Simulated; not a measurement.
# C2H2, r2SCAN: a self-consistent calculation at fixed positions

Program: an electronic-structure code (development build), plane waves with its own PAW datasets. The system is an isolated atom, molecule or cluster in a periodic box.

## Input

Lengths are in Å, energies in eV and positions fractional. Keys for the starting density, mixing and convergence are left out.

```yaml
crystal:
  lattice:
    - [11.316443, 0.0, 0.0]
    - [0.0, 11.958831, 0.0]
    - [0.0, 0.0, 10.125366]
  atoms:
    - { symbol: C, position: [0.52961633, 0.463712459, 0.511535814] }
    - { symbol: C, position: [0.470911055, 0.537244987, 0.47808292] }
    - { symbol: H, position: [0.588529863, 0.389367374, 0.540127406] }
    - { symbol: H, position: [0.411470137, 0.610632626, 0.459872594] }
kpoints:
  mp_grid: { grid: [1, 1, 1], shift: [0.0, 0.0, 0.0] }
magnetization:
  spin_polarized: false
scf:
  occupations: { method: fermi_dirac }
  lower_state_search: "off"
hamiltonian:
  pseudopotentials: { kind: paw }
  xc: r2scan
basis:
  ecutwfc: 500
```

## Result

- Free energy: -532.4898 eV per cell, -133.1225 eV per atom (its zero depends on the PAW datasets)
- Energy extrapolated to zero smearing: -532.4898 eV per cell
- Valence electrons: 10
- k-points at the start of the run: 1
- Spin: not polarised

Electrons near each atom are the smooth valence density's integral over a sphere (radii in Å: C 1.06, H 0.66). The spheres may overlap, only waves up to 11 Å⁻¹ are summed, and the values aren't ionic charges.

| Atom | Electrons |
|---|---|
| C 1 | 4.57 |
| C 2 | 4.60 |
| H 3 | 0.76 |
| H 4 | 0.79 |

Long-wave Fourier components of the smooth valence density, as its integral over the cell times exp(-iG·r), in electrons:

| h k l | d, Å | Re | Im |
|---|---|---|---|
| 0 1 0 | 11.959 | -9.08 | 0.02 |
| 1 0 0 | 11.316 | -9.23 | 0.01 |
| 0 0 1 | 10.125 | -9.39 | -0.26 |
| 1 1 0 | 8.220 | 9.21 | -0.04 |
| 1 -1 0 | 8.220 | 7.61 | 0.01 |
| 0 1 1 | 7.728 | 8.94 | 0.22 |
| 0 1 -1 | 7.728 | 8.12 | -0.26 |
| 1 0 1 | 7.546 | 8.35 | 0.23 |
| 1 0 -1 | 7.546 | 9.01 | -0.26 |
| 1 1 1 | 6.382 | -8.74 | -0.20 |
| 1 1 -1 | 6.382 | -8.58 | 0.27 |
| 1 -1 1 | 6.382 | -6.52 | -0.22 |
| 1 -1 -1 | 6.382 | -7.79 | 0.21 |
| 0 2 0 | 5.979 | 6.75 | -0.04 |

This state isn't known to be the ground state.
